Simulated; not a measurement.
# O3LaV, B3LYP: a self-consistent calculation at fixed positions

Program: an electronic-structure code (development build), plane waves with its own PAW datasets. The cell matches entry 4124856 of the Crystallography Open Database, at 1.000 times its volume per atom.

## Input

Lengths are in Å, energies in eV and positions fractional. Keys for the starting density, mixing and convergence are left out.

```yaml
crystal:
  lattice:
    - [3.910503, 0.0, 0.0]
    - [0.0, 3.910503, 0.0]
    - [0.0, 0.0, 3.910503]
  atoms:
    - { symbol: O, position: [0.5, 0.5, 0.0] }
    - { symbol: O, position: [0.0, 0.5, 0.5] }
    - { symbol: O, position: [0.5, 0.0, 0.5] }
    - { symbol: La, position: [0.0, 0.0, 0.0] }
    - { symbol: V, position: [0.5, 0.5, 0.5], spin: 2.0 }
kpoints:
  mp_grid: { grid: [5, 5, 5], shift: [0, 0, 0] }
magnetization:
  spin_polarized: true
scf:
  occupations: { method: fermi_dirac, width: 0.1292 }
hamiltonian:
  pseudopotentials: { kind: paw }
  xc: b3lyp
basis:
  ecutwfc: 420
```

## Result

- Free energy: -10899.3128 eV per cell, -2179.8626 eV per atom (its zero depends on the PAW datasets)
- Energy extrapolated to zero smearing: -10899.3118 eV per cell
- Valence electrons: 42
- k-points at the start of the run: 10
- Spin: collinear
- Total spin moment of the cell: about 2.0 μB

Electrons near each atom are the smooth valence density's integral over a sphere (radii in Å: O 0.95, La 1.40, V 1.40). The spheres may overlap, only waves up to 11 Å⁻¹ are summed, and the values aren't ionic charges. The spin moments are the program's own, from other spheres that don't overlap.

| Atom | Electrons | Spin moment, μB |
|---|---|---|
| O 1 | 5.80 | 0.03 |
| O 2 | 5.80 | 0.03 |
| O 3 | 5.80 | 0.03 |
| La 4 | 8.03 | 0.02 |
| V 5 | 13.29 | 1.47 |

Long-wave Fourier components of the smooth valence density, as the integral over the cell of the density times exp(-iG·r), in electrons:

| h k l | d, Å | Re | Im |
|---|---|---|---|
| 0 0 1 | 3.910 | -9.15 | 0.00 |
| 0 1 0 | 3.910 | -9.15 | 0.00 |
| 1 0 0 | 3.910 | -9.15 | 0.00 |
| 0 1 1 | 2.765 | 6.96 | 0.00 |
| 0 1 -1 | 2.765 | 6.86 | 0.00 |
| 1 0 1 | 2.765 | 6.86 | 0.00 |
| 1 0 -1 | 2.765 | 6.96 | 0.00 |
| 1 1 0 | 2.765 | 6.86 | 0.00 |
| 1 -1 0 | 2.765 | 6.96 | 0.00 |
| 1 1 1 | 2.258 | 6.38 | 0.00 |
| 1 1 -1 | 2.258 | 6.38 | 0.00 |
| 1 -1 1 | 2.258 | 6.38 | 0.00 |
| 1 -1 -1 | 2.258 | 6.30 | 0.00 |
| 0 0 2 | 1.955 | 15.7 | 0.00 |

This state isn't known to be the ground state. A hybrid can settle in a wrong state on a partly filled d or f shell, so these values are doubtful.
